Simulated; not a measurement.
# Ge2Mn2, PBE with spin-orbit coupling: a self-consistent calculation at fixed positions

Program: an electronic-structure code (development build), plane waves with its own PAW datasets. The cell is a known structure type with other elements put in, then strained and with its atoms displaced. It was generated, and needn't be a real material.

## Input

Lengths are in Å, energies in eV and positions fractional. Keys for the starting density, mixing and convergence are left out.

```yaml
crystal:
  lattice:
    - [1.809875, 3.274381, 0.004702]
    - [-1.942897, 3.351182, -0.032798]
    - [0.052746, -0.022816, 5.356588]
  atoms:
    - { symbol: Ge, position: [0.326761, 0.347049, 0.258948] }
    - { symbol: Ge, position: [0.662797, 0.670813, 0.779904] }
    - { symbol: Mn, position: [0.981688, 0.05634, 0.060219] }
    - { symbol: Mn, position: [0.055658, 0.068949, 0.503652] }
kpoints:
  mp_grid: { grid: [6, 5, 4], shift: [0.0, 0.0, 0.5] }
magnetization:
  noncollinear: true
  spin_orbit: true
scf:
  occupations: { method: fermi_dirac }
hamiltonian:
  pseudopotentials: { kind: paw_fr }
  xc: pbe
basis:
  ecutwfc: 420
```

## Result

- Free energy: -16386.2521 eV per cell, -4096.5630 eV per atom (its zero depends on the PAW datasets)
- Energy extrapolated to zero smearing: -16386.1181 eV per cell
- Valence electrons: 58
- k-points at the start of the run: 60
- Spin: spinor wavefunctions, with every site's spin moment under 0.01 μB

Electrons near each atom are the smooth valence density's integral over a sphere (radii in Å: Ge 1.40, Mn 1.40). The spheres may overlap, only waves up to 11 Å⁻¹ are summed, and the values aren't ionic charges.

| Atom | Electrons |
|---|---|
| Ge 1 | 13.25 |
| Ge 2 | 12.91 |
| Mn 3 | 14.73 |
| Mn 4 | 14.65 |

Long-wave Fourier components of the smooth valence density, as its integral over the cell times exp(-iG·r), in electrons:

| h k l | d, Å | Re | Im |
|---|---|---|---|
| 0 0 1 | 5.356 | 0.66 | -4.80 |
| 0 1 0 | 3.321 | 9.65 | -7.95 |
| 1 1 0 | 3.311 | 8.67 | -10.2 |
| 1 0 0 | 3.208 | 11.1 | -2.82 |
| 0 1 -1 | 2.850 | 16.0 | 5.31 |
| 1 1 -1 | 2.826 | -14.1 | 6.67 |
| 1 1 1 | 2.806 | 16.7 | -0.80 |
| 0 1 1 | 2.796 | -17.6 | 0.56 |
| 1 0 1 | 2.768 | -16.1 | 2.47 |
| 1 0 -1 | 2.736 | 14.4 | 10.2 |
| 0 0 2 | 2.678 | -0.84 | -2.72 |
| 0 1 -2 | 2.107 | 23.8 | 1.89 |
| 1 1 -2 | 2.090 | 17.8 | -0.12 |
| 1 1 2 | 2.074 | 17.9 | -14.6 |

A later search on this cell and these settings reached a state 240 meV per atom lower, so the state above isn't the ground state.
